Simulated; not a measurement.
# Se, r2SCAN: a self-consistent calculation at fixed positions

Program: an electronic-structure code (development build), plane waves with its own PAW datasets. The system is an isolated atom, molecule or cluster in a periodic box.

## Input

Lengths are in Å, energies in eV and positions fractional. Keys for the starting density, mixing and convergence are left out.

```yaml
crystal:
  lattice:
    - [9.590032, 0.0, 0.0]
    - [0.0, 9.590032, 0.0]
    - [0.0, 0.0, 9.590032]
  atoms:
    - { symbol: Se, position: [0.5, 0.5, 0.5], spin: 2.0 }
kpoints:
  mp_grid: { grid: [1, 1, 1], shift: [0.0, 0.0, 0.0] }
magnetization:
  spin_polarized: true
scf:
  occupations: { method: gaussian, width: 0.024 }
hamiltonian:
  pseudopotentials: { kind: paw }
  xc: r2scan
basis:
  ecutwfc: 500
```

## Result

- Free energy: -5475.5990 eV per cell, -5475.5990 eV per atom (its zero depends on the PAW datasets)
- Energy extrapolated to zero smearing: -5475.5990 eV per cell
- Valence electrons: 16
- k-points at the start of the run: 1 (the crystal's symmetry wasn't imposed)
- Spin: collinear
- Total spin moment of the cell: about 2.0 μB

Electrons near each atom are the smooth valence density's integral over a sphere (radii in Å: Se 1.40). The spheres may overlap, only waves up to 11 Å⁻¹ are summed, and the values aren't ionic charges. The spin moments are the program's own, from other spheres that don't overlap.

| Atom | Electrons | Spin moment, μB |
|---|---|---|
| Se 1 | 14.48 | 2.00 |

Long-wave Fourier components of the smooth valence density, as its integral over the cell times exp(-iG·r), in electrons:

| h k l | d, Å | Re | Im |
|---|---|---|---|
| 0 0 1 | 9.590 | -15.3 | 0.00 |
| 0 1 0 | 9.590 | -15.3 | 0.00 |
| 1 0 0 | 9.590 | -15.3 | 0.00 |
| 0 1 1 | 6.781 | 14.5 | 0.00 |
| 0 1 -1 | 6.781 | 14.7 | 0.00 |
| 1 0 1 | 6.781 | 14.5 | 0.00 |
| 1 0 -1 | 6.781 | 14.7 | 0.00 |
| 1 1 0 | 6.781 | 14.5 | 0.00 |
| 1 -1 0 | 6.781 | 14.7 | 0.00 |
| 1 1 1 | 5.537 | -13.8 | 0.00 |
| 1 1 -1 | 5.537 | -14.1 | 0.00 |
| 1 -1 1 | 5.537 | -14.1 | 0.00 |
| 1 -1 -1 | 5.537 | -14.0 | 0.00 |
| 0 0 2 | 4.795 | 13.4 | 0.00 |

This state isn't known to be the ground state.
